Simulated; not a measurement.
# Bi8Ni2, a composed functional: a self-consistent calculation at fixed positions

Program: an electronic-structure code (development build), plane waves with its own PAW datasets. The cell is a known structure type with other elements put in, at an estimated volume. It was generated, and needn't be a real material.

## Input

Lengths are in Å, energies in eV and positions fractional. Keys for the starting density, mixing and convergence are left out.

```yaml
crystal:
  lattice:
    - [6.597352, 0.0, 0.0]
    - [0.0, 6.597352, 0.0]
    - [0.0, 0.0, 5.918213]
  atoms:
    - { symbol: Bi, position: [0.175, 0.675, 0.255] }
    - { symbol: Bi, position: [0.325, 0.175, 0.255] }
    - { symbol: Bi, position: [0.825, 0.325, 0.255] }
    - { symbol: Bi, position: [0.675, 0.825, 0.255] }
    - { symbol: Bi, position: [0.175, 0.325, 0.745] }
    - { symbol: Bi, position: [0.325, 0.825, 0.745] }
    - { symbol: Bi, position: [0.825, 0.675, 0.745] }
    - { symbol: Bi, position: [0.675, 0.175, 0.745] }
    - { symbol: Ni, position: [0.0, 0.0, 0.0] }
    - { symbol: Ni, position: [0.5, 0.5, 0.0] }
kpoints:
  mp_grid: { grid: [3, 3, 3], shift: [0.0, 0.0, 0.5] }
magnetization:
  spin_polarized: false
scf:
  occupations: { method: gaussian, width: 0.035 }
  lower_state_search: "off"
hamiltonian:
  pseudopotentials: { kind: paw }
  xc: { exchange: { pbe: 0.33, rpw86: 0.67 }, correlation: pbe }
basis:
  ecutwfc: 420
```

## Result

- Free energy: -111345.6874 eV per cell, -11134.5687 eV per atom (its zero depends on the PAW datasets)
- Energy extrapolated to zero smearing: -111345.6842 eV per cell
- Valence electrons: 156
- k-points at the start of the run: 6
- Spin: not polarised

Electrons near each atom are the smooth valence density's integral over a sphere (radii in Å: Bi 1.40, Ni 1.38). The spheres may overlap, only waves up to 11 Å⁻¹ are summed, and the values aren't ionic charges.

| Atom | Electrons |
|---|---|
| Bi 1 | 12.82 |
| Bi 2 | 12.82 |
| Bi 3 | 12.82 |
| Bi 4 | 12.82 |
| Bi 5 | 12.82 |
| Bi 6 | 12.82 |
| Bi 7 | 12.82 |
| Bi 8 | 12.82 |
| Ni 9 | 17.50 |
| Ni 10 | 17.50 |

Long-wave Fourier components of the smooth valence density, as its integral over the cell times exp(-iG·r), in electrons:

| h k l | d, Å | Re | Im |
|---|---|---|---|
| 0 0 1 | 5.918 | 30.2 | 0.00 |
| 1 1 0 | 4.665 | 13.5 | 0.00 |
| 1 -1 0 | 4.665 | 13.5 | 0.00 |
| 1 1 1 | 3.664 | 30.2 | 0.00 |
| 1 1 -1 | 3.664 | 30.2 | 0.00 |
| 1 -1 1 | 3.664 | 30.2 | 0.00 |
| 1 -1 -1 | 3.664 | 30.2 | 0.00 |
| 0 2 0 | 3.299 | -12.2 | 0.00 |
| 2 0 0 | 3.299 | -12.2 | 0.00 |
| 0 0 2 | 2.959 | -34.9 | 0.00 |
| 0 2 1 | 2.881 | 27.9 | 0.00 |
| 0 2 -1 | 2.881 | 27.9 | 0.00 |
| 2 0 1 | 2.881 | 27.9 | 0.00 |
| 2 0 -1 | 2.881 | 27.9 | 0.00 |

This state isn't known to be the ground state.
